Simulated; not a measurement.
# Sm4Pt8, PBE: a self-consistent calculation at fixed positions

Program: an electronic-structure code (development build), plane waves with its own PAW datasets. The cell matches entry 1537935 of the Crystallography Open Database, at 1.004 times its volume per atom.

## Input

Lengths are in Å, energies in eV and positions fractional. Keys for the starting density, mixing and convergence are left out.

```yaml
crystal:
  lattice:
    - [3.83575439, 7.67150879, 3.83575439]
    - [3.83575439, 0.0, 3.83575439]
    - [-3.83575439, 0.0, 3.83575439]
  atoms:
    - { symbol: Sm, position: [0.0, 0.0, 0.0], spin: 5.0 }
    - { symbol: Sm, position: [0.5, 0.0, 0.5], spin: 5.0 }
    - { symbol: Sm, position: [0.25, 0.25, 0.0], spin: 5.0 }
    - { symbol: Sm, position: [0.75, 0.25, 0.5], spin: 5.0 }
    - { symbol: Pt, position: [0.125, 0.625, 0.5] }
    - { symbol: Pt, position: [0.625, 0.625, 0.0] }
    - { symbol: Pt, position: [0.375, 0.625, 0.75] }
    - { symbol: Pt, position: [0.875, 0.625, 0.25] }
    - { symbol: Pt, position: [0.375, 0.625, 0.25] }
    - { symbol: Pt, position: [0.875, 0.625, 0.75] }
    - { symbol: Pt, position: [0.125, 0.125, 0.5] }
    - { symbol: Pt, position: [0.625, 0.125, 0.0] }
kpoints:
  mp_grid: { grid: [3, 4, 4], shift: [0.0, 0.5, 0.0] }
magnetization:
  spin_polarized: true
scf:
  occupations: { method: fermi_dirac, width: 0.1094 }
hamiltonian:
  pseudopotentials: { kind: paw }
  xc: pbe
basis:
  ecutwfc: 420
```

## Result

- Free energy: -133174.5184 eV per cell, -11097.8765 eV per atom (its zero depends on the PAW datasets)
- Energy extrapolated to zero smearing: -133173.8505 eV per cell
- Valence electrons: 208
- k-points at the start of the run: 24 (the crystal's symmetry wasn't imposed)
- Spin: collinear

Electrons near each atom are the smooth valence density's integral over a sphere (radii in Å: Sm 1.40, Pt 1.40). The spheres may overlap, only waves up to 11 Å⁻¹ are summed, and the values aren't ionic charges. The spin moments are the program's own, from other spheres that don't overlap.

| Atom | Electrons | Spin moment, μB |
|---|---|---|
| Sm 1 | 13.83 | 5.60 |
| Sm 2 | 13.83 | 5.60 |
| Sm 3 | 13.83 | 5.60 |
| Sm 4 | 13.83 | 5.60 |
| Pt 5 | 17.12 | -0.07 |
| Pt 6 | 17.12 | -0.07 |
| Pt 7 | 17.12 | -0.06 |
| Pt 8 | 17.12 | -0.06 |
| Pt 9 | 17.12 | -0.06 |
| Pt 10 | 17.12 | -0.06 |
| Pt 11 | 17.12 | -0.06 |
| Pt 12 | 17.12 | -0.06 |

Long-wave Fourier components of the smooth valence density, as its integral over the cell times exp(-iG·r), in electrons:

| h k l | d, Å | Re | Im |
|---|---|---|---|
| 0 1 0 | 4.429 | -16.6 | 16.6 |
| 1 0 1 | 4.429 | -16.6 | 16.6 |
| 1 0 -1 | 4.429 | -16.6 | 16.6 |
| 2 1 0 | 4.429 | -16.6 | -16.6 |
| 1 -1 1 | 2.712 | 31.2 | 0.00 |
| 3 1 1 | 2.712 | 31.2 | 0.00 |
| 3 1 -1 | 2.712 | 31.2 | 0.00 |
| 1 -1 -1 | 2.712 | 31.2 | 0.00 |
| 2 2 0 | 2.712 | 31.2 | 0.00 |
| 0 0 2 | 2.712 | 31.2 | 0.00 |
| 2 -1 0 | 2.313 | 35.7 | -35.7 |
| 3 0 1 | 2.313 | 35.7 | 35.7 |
| 3 0 -1 | 2.313 | 35.7 | 35.7 |
| 4 1 0 | 2.313 | 35.7 | -35.7 |

This state isn't known to be the ground state. An open f shell has many self-consistent states, and a run often ends in a higher one.
